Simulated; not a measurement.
# B3C2Y2, a composed functional: a self-consistent calculation at fixed positions

Program: an electronic-structure code (development build), plane waves with its own PAW datasets. The cell is strained, with displaced atoms. It was generated, and needn't be a real material.

## Input

Lengths are in Å, energies in eV and positions fractional. Keys for the starting density, mixing and convergence are left out.

```yaml
crystal:
  lattice:
    - [3.415587, -0.001089, -0.014226]
    - [1.709995, -6.953617, -0.022874]
    - [0.01517, -0.008315, -3.682489]
  atoms:
    - { symbol: B, position: [0.981559, 0.993731, 0.996089] }
    - { symbol: C, position: [0.120792, 0.797798, 0.02841] }
    - { symbol: C, position: [0.90618, 0.198683, 0.011934] }
    - { symbol: B, position: [0.238389, 0.567817, 0.968564] }
    - { symbol: B, position: [0.813376, 0.428847, 0.011203] }
    - { symbol: "Y", position: [0.372678, 0.268678, 0.517066] }
    - { symbol: "Y", position: [0.634439, 0.725458, 0.503994] }
kpoints:
  mp_grid: { grid: [5, 3, 5], shift: [0.0, 0.0, 0.0] }
magnetization:
  spin_polarized: false
scf:
  occupations: { method: fermi_dirac, width: 0.0821 }
  lower_state_search: "off"
hamiltonian:
  pseudopotentials: { kind: paw }
  xc:
    exchange: { pbe: { weight: 1.0, kappa: 0.889, mu: 0.2792 } }
    correlation: pbesol
basis:
  ecutwfc: 420
```

## Result

- Free energy: -8776.5138 eV per cell, -1253.7877 eV per atom (its zero depends on the PAW datasets)
- Energy extrapolated to zero smearing: -8776.4937 eV per cell
- Valence electrons: 39
- k-points at the start of the run: 38
- Spin: not polarised

Electrons near each atom are the smooth valence density's integral over a sphere (radii in Å: B 1.15, C 1.06, Y 1.40). The spheres may overlap, only waves up to 11 Å⁻¹ are summed, and the values aren't ionic charges.

| Atom | Electrons |
|---|---|
| B 1 | 3.87 |
| C 2 | 4.31 |
| C 3 | 4.24 |
| B 4 | 3.11 |
| B 5 | 3.11 |
| Y 6 | 9.02 |
| Y 7 | 9.03 |

Long-wave Fourier components of the smooth valence density, as its integral over the cell times exp(-iG·r), in electrons:

| h k l | d, Å | Re | Im |
|---|---|---|---|
| 0 1 0 | 6.953 | -2.50 | 0.03 |
| 0 0 1 | 3.682 | -1.76 | 0.40 |
| 0 2 0 | 3.477 | -12.5 | -0.36 |
| 1 1 0 | 3.317 | -0.70 | -0.16 |
| 1 0 0 | 3.316 | -1.43 | -0.14 |
| 0 1 1 | 3.260 | 2.63 | -0.47 |
| 0 1 -1 | 3.248 | 1.50 | 0.48 |
| 1 2 0 | 2.751 | 6.76 | 0.63 |
| 1 -1 0 | 2.749 | 6.01 | 0.16 |
| 0 2 1 | 2.534 | 7.59 | 0.37 |
| 0 2 -1 | 2.522 | 7.00 | 0.36 |
| 1 1 1 | 2.476 | 9.20 | -0.87 |
| 1 0 1 | 2.473 | 10.3 | -1.10 |
| 1 0 -1 | 2.456 | 9.41 | 0.39 |

This state isn't known to be the ground state.
